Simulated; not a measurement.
# Pd4Lu4Pb2, a composed functional: a self-consistent calculation at fixed positions

Program: an electronic-structure code (development build), plane waves with its own PAW datasets. The cell is strained, with displaced atoms. It was generated, and needn't be a real material.

## Input

Lengths are in Å, energies in eV and positions fractional. Keys for the starting density, mixing and convergence are left out.

```yaml
crystal:
  lattice:
    - [7.776345, -0.001427, -0.02322]
    - [-0.001427, 7.557036, -0.02731]
    - [-0.010745, -0.012637, 3.536909]
  atoms:
    - { symbol: Pd, position: [0.340363, 0.868589, 0.0597] }
    - { symbol: Pd, position: [0.107043, 0.33294, 0.006323] }
    - { symbol: Pd, position: [0.597183, 0.159138, 0.02545] }
    - { symbol: Pd, position: [0.83728, 0.635737, 0.973279] }
    - { symbol: Lu, position: [0.134474, 0.674157, 0.509376] }
    - { symbol: Lu, position: [0.315155, 0.151354, 0.449581] }
    - { symbol: Lu, position: [0.843118, 0.305202, 0.448457] }
    - { symbol: Lu, position: [0.675499, 0.827072, 0.473438] }
    - { symbol: Pb, position: [0.966461, 0.02061, 0.950161] }
    - { symbol: Pb, position: [0.505842, 0.51077, 0.969502] }
kpoints:
  mp_grid: { grid: [3, 3, 5], shift: [0.0, 0.0, 0.0] }
magnetization:
  spin_polarized: false
scf:
  occupations: { method: gaussian, width: 0.0469 }
  lower_state_search: "off"
hamiltonian:
  pseudopotentials: { kind: paw }
  xc: { exchange: b88, correlation: vwn5 }
basis:
  ecutwfc: 420
```

## Result

- Free energy: -111675.5922 eV per cell, -11167.5592 eV per atom (its zero depends on the PAW datasets)
- Energy extrapolated to zero smearing: -111675.5888 eV per cell
- Valence electrons: 200
- k-points at the start of the run: 23
- Spin: not polarised

Electrons near each atom are the smooth valence density's integral over a sphere (radii in Å: Pd 1.40, Lu 1.40, Pb 1.40). The spheres may overlap, only waves up to 11 Å⁻¹ are summed, and the values aren't ionic charges.

| Atom | Electrons |
|---|---|
| Pd 1 | 17.51 |
| Pd 2 | 17.62 |
| Pd 3 | 17.53 |
| Pd 4 | 17.59 |
| Lu 5 | 22.91 |
| Lu 6 | 23.10 |
| Lu 7 | 23.11 |
| Lu 8 | 23.03 |
| Pb 9 | 12.36 |
| Pb 10 | 12.20 |

Long-wave Fourier components of the smooth valence density, as its integral over the cell times exp(-iG·r), in electrons:

| h k l | d, Å | Re | Im |
|---|---|---|---|
| 1 0 0 | 7.776 | 7.40 | 3.85 |
| 0 1 0 | 7.557 | 6.78 | -4.02 |
| 1 -1 0 | 5.420 | -19.3 | -5.20 |
| 1 1 0 | 5.418 | -25.2 | -9.54 |
| 2 0 0 | 3.888 | -21.2 | -1.25 |
| 0 2 0 | 3.778 | -40.7 | -9.89 |
| 0 0 1 | 3.537 | -4.45 | -14.8 |
| 2 -1 0 | 3.458 | -27.3 | 17.6 |
| 2 1 0 | 3.457 | 9.98 | -1.98 |
| 1 -2 0 | 3.399 | 5.55 | -5.68 |
| 1 2 0 | 3.398 | -24.0 | -4.92 |
| 1 0 -1 | 3.227 | -4.82 | -5.83 |
| 0 1 -1 | 3.212 | 4.09 | 2.05 |
| 1 0 1 | 3.212 | -9.39 | 7.69 |

This state isn't known to be the ground state.
